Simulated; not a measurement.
# Nb2S4, a composed functional: a self-consistent calculation at fixed positions

Program: an electronic-structure code (development build), plane waves with its own PAW datasets. The cell matches entry 1530015 of the Crystallography Open Database, at 0.972 times its volume per atom.

## Input

Lengths are in Å, energies in eV and positions fractional. Keys for the starting density, mixing and convergence are left out.

```yaml
crystal:
  lattice:
    - [3.31812284, 0.0, 0.0]
    - [-1.65906142, 2.87358352, 0.0]
    - [0.0, 0.0, 17.76929065]
  atoms:
    - { symbol: Nb, position: [0.6667, 0.3333, 0.25] }
    - { symbol: Nb, position: [0.3333, 0.6667, 0.75] }
    - { symbol: S, position: [0.0, 0.0, 0.1635] }
    - { symbol: S, position: [0.0, 0.0, 0.3365] }
    - { symbol: S, position: [0.0, 0.0, 0.6635] }
    - { symbol: S, position: [0.0, 0.0, 0.8365] }
kpoints:
  mp_grid: { grid: [6, 6, 1], shift: [0.0, 0.0, 0.5] }
magnetization:
  spin_polarized: false
scf:
  occupations: { method: fermi_dirac }
  lower_state_search: "off"
hamiltonian:
  pseudopotentials: { kind: paw }
  xc: { exchange: { rpw86: 0.53, slater: 0.47 }, correlation: lda }
basis:
  ecutwfc: 420
```

## Result

- Free energy: -12711.1445 eV per cell, -2118.5241 eV per atom (its zero depends on the PAW datasets)
- Energy extrapolated to zero smearing: -12711.0582 eV per cell
- Valence electrons: 50
- k-points at the start of the run: 13
- Spin: not polarised

Electrons near each atom are the smooth valence density's integral over a sphere (radii in Å: Nb 1.40, S 1.32). The spheres may overlap, only waves up to 11 Å⁻¹ are summed, and the values aren't ionic charges.

| Atom | Electrons |
|---|---|
| Nb 1 | 11.55 |
| Nb 2 | 11.55 |
| S 3 | 5.48 |
| S 4 | 5.48 |
| S 5 | 5.48 |
| S 6 | 5.48 |

Long-wave Fourier components of the smooth valence density, as its integral over the cell times exp(-iG·r), in electrons:

| h k l | d, Å | Re | Im |
|---|---|---|---|
| 0 0 2 | 8.885 | -33.8 | 0.00 |
| 0 0 4 | 4.442 | 9.36 | 0.00 |
| 0 0 6 | 2.962 | -3.09 | 0.00 |
| 0 1 0 | 2.874 | 3.45 | 0.00 |
| 1 0 0 | 2.874 | 3.45 | 0.00 |
| 1 -1 0 | 2.874 | 3.45 | 0.00 |
| 0 1 1 | 2.837 | -11.0 | 0.00 |
| 0 1 -1 | 2.837 | 11.0 | 0.00 |
| 1 0 1 | 2.837 | 11.0 | 0.00 |
| 1 0 -1 | 2.837 | -11.0 | 0.00 |
| 1 -1 1 | 2.837 | -11.0 | 0.00 |
| 1 -1 -1 | 2.837 | 11.0 | 0.00 |
| 0 1 2 | 2.734 | 1.80 | 0.00 |
| 0 1 -2 | 2.734 | 1.80 | 0.00 |

This state isn't known to be the ground state.
